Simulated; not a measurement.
# B2YIr3, LDA: a self-consistent calculation at fixed positions

Program: an electronic-structure code (development build), plane waves with its own PAW datasets. The cell matches entry 1510727 of the Crystallography Open Database, at 1.018 times its volume per atom.

## Input

Lengths are in Å, energies in eV and positions fractional. Keys for the starting density, mixing and convergence are left out.

```yaml
crystal:
  lattice:
    - [2.731985, 4.726656, 0.0]
    - [2.731985, -4.726656, 0.0]
    - [0.020671, 0.0, -3.117169]
  atoms:
    - { symbol: B, position: [0.332, 0.668, 0.0] }
    - { symbol: B, position: [0.668, 0.332, 0.0] }
    - { symbol: "Y", position: [0.0, 0.0, 0.0] }
    - { symbol: Ir, position: [0.5, 0.0, 0.5] }
    - { symbol: Ir, position: [0.0, 0.5, 0.5] }
    - { symbol: Ir, position: [0.5, 0.5, 0.5] }
kpoints:
  mp_grid: { grid: [4, 4, 6], shift: [0.0, 0.0, 0.0] }
magnetization:
  spin_polarized: false
scf:
  occupations: { method: cold, width: 0.0259 }
  lower_state_search: "off"
hamiltonian:
  pseudopotentials: { kind: paw }
  xc: lda
basis:
  ecutwfc: 420
```

## Result

- Free energy: -39039.3489 eV per cell, -6506.5582 eV per atom (its zero depends on the PAW datasets)
- Energy extrapolated to zero smearing: -39039.3488 eV per cell
- Valence electrons: 68
- k-points at the start of the run: 34
- Spin: not polarised

Electrons near each atom are the smooth valence density's integral over a sphere (radii in Å: B 1.15, Y 1.40, Ir 1.40). The spheres may overlap, only waves up to 11 Å⁻¹ are summed, and the values aren't ionic charges.

| Atom | Electrons |
|---|---|
| B 1 | 3.16 |
| B 2 | 3.16 |
| Y 3 | 8.94 |
| Ir 4 | 16.35 |
| Ir 5 | 16.35 |
| Ir 6 | 16.33 |

Long-wave Fourier components of the smooth valence density, as its integral over the cell times exp(-iG·r), in electrons:

| h k l | d, Å | Re | Im |
|---|---|---|---|
| 1 0 0 | 4.731 | -7.84 | 0.00 |
| 0 1 0 | 4.731 | -7.84 | 0.00 |
| 1 -1 0 | 4.727 | -7.94 | 0.00 |
| 0 0 1 | 3.117 | -22.6 | 0.00 |
| 1 1 0 | 2.732 | -2.28 | 0.00 |
| 2 -1 0 | 2.730 | -2.27 | 0.00 |
| 1 -2 0 | 2.730 | -2.27 | 0.00 |
| 0 1 1 | 2.610 | 11.9 | 0.00 |
| 1 0 1 | 2.610 | 11.9 | 0.00 |
| 1 -1 1 | 2.602 | 11.8 | 0.00 |
| 1 -1 -1 | 2.602 | 11.8 | 0.00 |
| 1 0 -1 | 2.596 | 11.8 | 0.00 |
| 0 1 -1 | 2.596 | 11.8 | 0.00 |
| 2 0 0 | 2.365 | 25.2 | 0.00 |

This state isn't known to be the ground state.
